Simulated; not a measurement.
# Y2Se6Ag2Ba2, r2SCAN with spin-orbit coupling: a self-consistent calculation at fixed positions

Program: an electronic-structure code (development build), plane waves with its own PAW datasets. The cell is strained, with displaced atoms. It was generated, and needn't be a real material.

## Input

Lengths are in Å, energies in eV and positions fractional. Keys for the starting density, mixing and convergence are left out.

```yaml
crystal:
  lattice:
    - [4.263926, 0.001253, -0.048779]
    - [2.12989, -7.041886, -0.02336]
    - [0.12239, 0.001561, -10.773326]
  atoms:
    - { symbol: "Y", position: [0.991816, 0.020991, 0.00668] }
    - { symbol: "Y", position: [0.955501, 0.954008, 0.497157] }
    - { symbol: Se, position: [0.648929, 0.698872, 0.980239] }
    - { symbol: Se, position: [0.349885, 0.313217, 0.457939] }
    - { symbol: Se, position: [0.307457, 0.284584, 0.044403] }
    - { symbol: Se, position: [0.623814, 0.699051, 0.571036] }
    - { symbol: Ag, position: [0.517925, 0.951047, 0.750197] }
    - { symbol: Ag, position: [0.499428, 0.034577, 0.24783] }
    - { symbol: Se, position: [0.068574, 0.837769, 0.258298] }
    - { symbol: Se, position: [0.854136, 0.14269, 0.724845] }
    - { symbol: Ba, position: [0.237365, 0.507705, 0.756527] }
    - { symbol: Ba, position: [0.779629, 0.490038, 0.263573] }
kpoints:
  mp_grid: { grid: [5, 3, 2], shift: [0.5, 0.0, 0.5] }
magnetization:
  noncollinear: true
  spin_orbit: true
scf:
  occupations: { method: fermi_dirac }
hamiltonian:
  pseudopotentials: { kind: paw_fr }
  xc: r2scan
basis:
  ecutwfc: 500
```

## Result

- Free energy: -67673.2467 eV per cell, -5639.4372 eV per atom (its zero depends on the PAW datasets)
- Energy extrapolated to zero smearing: -67673.2466 eV per cell
- Valence electrons: 176
- k-points at the start of the run: 15
- Spin: spinor wavefunctions, with every site's spin moment under 0.01 μB

Electrons near each atom are the smooth valence density's integral over a sphere (radii in Å: Y 1.40, Se 1.40, Ag 1.40, Ba 1.40). The spheres may overlap, only waves up to 11 Å⁻¹ are summed, and the values aren't ionic charges.

| Atom | Electrons |
|---|---|
| Y 1 | 8.69 |
| Y 2 | 8.77 |
| Se 3 | 15.00 |
| Se 4 | 15.01 |
| Se 5 | 15.12 |
| Se 6 | 15.17 |
| Ag 7 | 18.23 |
| Ag 8 | 18.12 |
| Se 9 | 15.29 |
| Se 10 | 15.31 |
| Ba 11 | 7.34 |
| Ba 12 | 7.35 |

Long-wave Fourier components of the smooth valence density, as its integral over the cell times exp(-iG·r), in electrons:

| h k l | d, Å | Re | Im |
|---|---|---|---|
| 0 0 1 | 10.771 | -2.05 | -0.45 |
| 0 1 0 | 7.043 | 34.6 | 3.82 |
| 0 1 -1 | 5.895 | 2.17 | -2.00 |
| 0 1 1 | 5.894 | -0.17 | -1.48 |
| 0 0 2 | 5.386 | -10.6 | -9.84 |
| 0 1 -2 | 4.279 | -34.2 | -0.11 |
| 0 1 2 | 4.277 | -31.4 | -5.81 |
| 1 0 0 | 4.081 | -24.6 | 5.64 |
| 1 1 0 | 4.080 | -24.8 | 6.87 |
| 1 0 1 | 3.844 | -16.4 | -9.14 |
| 1 1 1 | 3.843 | 6.03 | -4.34 |
| 1 0 -1 | 3.789 | 19.6 | 3.47 |
| 1 1 -1 | 3.788 | -21.5 | -10.9 |
| 0 0 3 | 3.590 | 15.6 | -1.52 |

This state isn't known to be the ground state.
